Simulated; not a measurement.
# Rh4Y2, LDA: a self-consistent calculation at fixed positions

Program: an electronic-structure code (development build), plane waves with its own PAW datasets. The cell matches entry 1523667 of the Crystallography Open Database, at 0.976 times its volume per atom.

## Input

Lengths are in Å, energies in eV and positions fractional. Keys for the starting density, mixing and convergence are left out.

```yaml
crystal:
  lattice:
    - [0.0, 3.71818067, 3.71818067]
    - [3.71818067, 0.0, 3.71818067]
    - [3.71818067, 3.71818067, 0.0]
  atoms:
    - { symbol: Rh, position: [0.625, 0.625, 0.625] }
    - { symbol: Rh, position: [0.125, 0.625, 0.625] }
    - { symbol: Rh, position: [0.625, 0.625, 0.125] }
    - { symbol: Rh, position: [0.625, 0.125, 0.625] }
    - { symbol: "Y", position: [0.0, 0.0, 0.0] }
    - { symbol: "Y", position: [0.25, 0.25, 0.25] }
kpoints:
  mp_grid: { grid: [4, 4, 4], shift: [0.0, 0.0, 0.0] }
magnetization:
  spin_polarized: false
scf:
  occupations: { method: fermi_dirac, width: 0.0667 }
  lower_state_search: "off"
hamiltonian:
  pseudopotentials: { kind: paw }
  xc: lda
basis:
  ecutwfc: 420
```

## Result

- Free energy: -32610.0913 eV per cell, -5435.0152 eV per atom (its zero depends on the PAW datasets)
- Energy extrapolated to zero smearing: -32610.0607 eV per cell
- Valence electrons: 90
- k-points at the start of the run: 8
- Spin: not polarised

Electrons near each atom are the smooth valence density's integral over a sphere (radii in Å: Rh 1.40, Y 1.40). The spheres may overlap, only waves up to 11 Å⁻¹ are summed, and the values aren't ionic charges.

| Atom | Electrons |
|---|---|
| Rh 1 | 16.47 |
| Rh 2 | 16.47 |
| Rh 3 | 16.47 |
| Rh 4 | 16.47 |
| Y 5 | 9.02 |
| Y 6 | 9.02 |

Long-wave Fourier components of the smooth valence density, as its integral over the cell times exp(-iG·r), in electrons:

| h k l | d, Å | Re | Im |
|---|---|---|---|
| 0 0 1 | 4.293 | -11.7 | 11.7 |
| 0 1 0 | 4.293 | -11.7 | 11.7 |
| 1 0 0 | 4.293 | -11.7 | 11.7 |
| 1 1 1 | 4.293 | -11.7 | -11.7 |
| 0 1 -1 | 2.629 | 8.77 | 0.00 |
| 1 0 -1 | 2.629 | 8.77 | 0.00 |
| 1 1 2 | 2.629 | 8.77 | 0.00 |
| 1 -1 0 | 2.629 | 8.77 | 0.00 |
| 1 2 1 | 2.629 | 8.77 | 0.00 |
| 2 1 1 | 2.629 | 8.77 | 0.00 |
| 0 1 2 | 2.242 | 14.6 | 14.6 |
| 0 2 1 | 2.242 | 14.6 | 14.6 |
| 1 0 2 | 2.242 | 14.6 | 14.6 |
| 1 1 -1 | 2.242 | 14.6 | -14.6 |

This state isn't known to be the ground state.
